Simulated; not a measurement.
# Pd4Si4Th2, LDA: a self-consistent calculation at fixed positions

Program: an electronic-structure code (development build), plane waves with its own PAW datasets. The cell is strained, with displaced atoms. It was generated, and needn't be a real material.

## Input

Lengths are in Å, energies in eV and positions fractional. Keys for the starting density, mixing and convergence are left out.

```yaml
crystal:
  lattice:
    - [-2.081009, 6.440751, 5.037741]
    - [4.257638, 0.006618, 0.031978]
    - [2.094246, 2.16045, -5.04929]
  atoms:
    - { symbol: Pd, position: [0.374199, 0.264125, 0.877767] }
    - { symbol: Pd, position: [0.872465, 0.252923, 0.369121] }
    - { symbol: Pd, position: [0.129065, 0.758568, 0.617996] }
    - { symbol: Pd, position: [0.625301, 0.751109, 0.11977] }
    - { symbol: Si, position: [0.184172, 0.376204, 0.439715] }
    - { symbol: Si, position: [0.686631, 0.362774, 0.94415] }
    - { symbol: Si, position: [0.307361, 0.621664, 0.069157] }
    - { symbol: Si, position: [0.815805, 0.610648, 0.562269] }
    - { symbol: Th, position: [0.990446, 0.007945, 0.992266] }
    - { symbol: Th, position: [0.498583, 0.007645, 0.503285] }
kpoints:
  mp_grid: { grid: [3, 5, 4], shift: [0.0, 0.0, 0.0] }
magnetization:
  spin_polarized: false
scf:
  occupations: { method: tetrahedron }
  lower_state_search: "off"
hamiltonian:
  pseudopotentials: { kind: paw }
  xc: lda
basis:
  ecutwfc: 420
```

## Result

- Free energy: -55567.0014 eV per cell, -5556.7001 eV per atom (its zero depends on the PAW datasets)
- Valence electrons: 112
- k-points at the start of the run: 31
- Spin: not polarised

Electrons near each atom are the smooth valence density's integral over a sphere (radii in Å: Pd 1.40, Si 1.40, Th 1.40). The spheres may overlap, only waves up to 11 Å⁻¹ are summed, and the values aren't ionic charges.

| Atom | Electrons |
|---|---|
| Pd 1 | 17.51 |
| Pd 2 | 17.56 |
| Pd 3 | 17.54 |
| Pd 4 | 17.53 |
| Si 5 | 3.60 |
| Si 6 | 3.62 |
| Si 7 | 3.51 |
| Si 8 | 3.54 |
| Th 9 | 8.46 |
| Th 10 | 8.45 |

Long-wave Fourier components of the smooth valence density, as its integral over the cell times exp(-iG·r), in electrons:

| h k l | d, Å | Re | Im |
|---|---|---|---|
| 1 0 0 | 7.909 | -0.22 | 0.32 |
| 0 0 1 | 5.317 | 0.47 | -0.33 |
| 1 0 -1 | 5.062 | -45.7 | 1.91 |
| 1 0 1 | 3.962 | 6.26 | 0.68 |
| 2 0 0 | 3.954 | 5.05 | 0.75 |
| 0 1 0 | 3.946 | 5.68 | -0.81 |
| 1 -1 -1 | 3.904 | 8.49 | 0.97 |
| 1 -1 0 | 3.755 | 0.35 | 0.68 |
| 0 1 1 | 3.746 | -1.28 | -0.39 |
| 2 0 -1 | 3.660 | 0.18 | 0.76 |
| 1 1 0 | 3.342 | 1.41 | 0.34 |
| 2 -1 -1 | 3.298 | -0.93 | -0.74 |
| 1 1 1 | 3.030 | -34.9 | 1.06 |
| 2 -1 0 | 3.021 | -35.0 | -1.06 |

This state isn't known to be the ground state.
